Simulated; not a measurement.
# LaS, r2SCAN: a self-consistent calculation at fixed positions

Program: an electronic-structure code (development build), plane waves with its own PAW datasets. The cell is a known structure type with other elements put in, at an estimated volume, with no exact symmetry. It was generated, and needn't be a real material.

## Input

Lengths are in Å, energies in eV and positions fractional. Keys for the starting density, mixing and convergence are left out.

```yaml
crystal:
  lattice:
    - [3.86369725, 0.08435381, -0.04177402]
    - [0.08435381, 3.85221558, -0.06588917]
    - [-0.04299891, -0.06782038, 3.99618394]
  atoms:
    - { symbol: La, position: [0.4772, 0.53648, 0.462754] }
    - { symbol: S, position: [0.980318, 0.958296, 0.044405] }
kpoints:
  mp_grid: { grid: [5, 5, 5], shift: [0.5, 0.5, 0.0] }
magnetization:
  spin_polarized: false
scf:
  occupations: { method: fermi_dirac }
  lower_state_search: "off"
hamiltonian:
  pseudopotentials: { kind: paw }
  xc: r2scan
basis:
  ecutwfc: 500
```

## Result

- Free energy: -7174.1013 eV per cell, -3587.0507 eV per atom (its zero depends on the PAW datasets)
- Energy extrapolated to zero smearing: -7174.0672 eV per cell
- Valence electrons: 17
- k-points at the start of the run: 63
- Spin: not polarised

Electrons near each atom are the smooth valence density's integral over a sphere (radii in Å: La 1.40, S 1.32). The spheres may overlap, only waves up to 11 Å⁻¹ are summed, and the values aren't ionic charges.

| Atom | Electrons |
|---|---|
| La 1 | 8.13 |
| S 2 | 5.25 |

Long-wave Fourier components of the smooth valence density, as its integral over the cell times exp(-iG·r), in electrons:

| h k l | d, Å | Re | Im |
|---|---|---|---|
| 0 0 1 | 3.994 | -1.98 | -2.50 |
| 1 0 0 | 3.860 | -1.82 | -0.34 |
| 0 1 0 | 3.848 | -1.80 | 2.30 |
| 0 1 -1 | 2.818 | 5.17 | -0.35 |
| 1 0 -1 | 2.804 | 5.67 | 0.60 |
| 1 1 0 | 2.786 | 5.53 | 0.57 |
| 1 0 1 | 2.748 | 5.35 | 0.89 |
| 0 1 1 | 2.726 | 5.51 | -0.02 |
| 1 -1 0 | 2.668 | 4.94 | 0.84 |
| 1 1 -1 | 2.328 | -1.11 | 1.52 |
| 1 1 1 | 2.244 | -0.85 | -0.18 |
| 1 -1 1 | 2.228 | -0.64 | -1.57 |
| 1 -1 -1 | 2.209 | -0.84 | -0.12 |
| 0 0 2 | 1.997 | 1.93 | 0.27 |

This state isn't known to be the ground state.
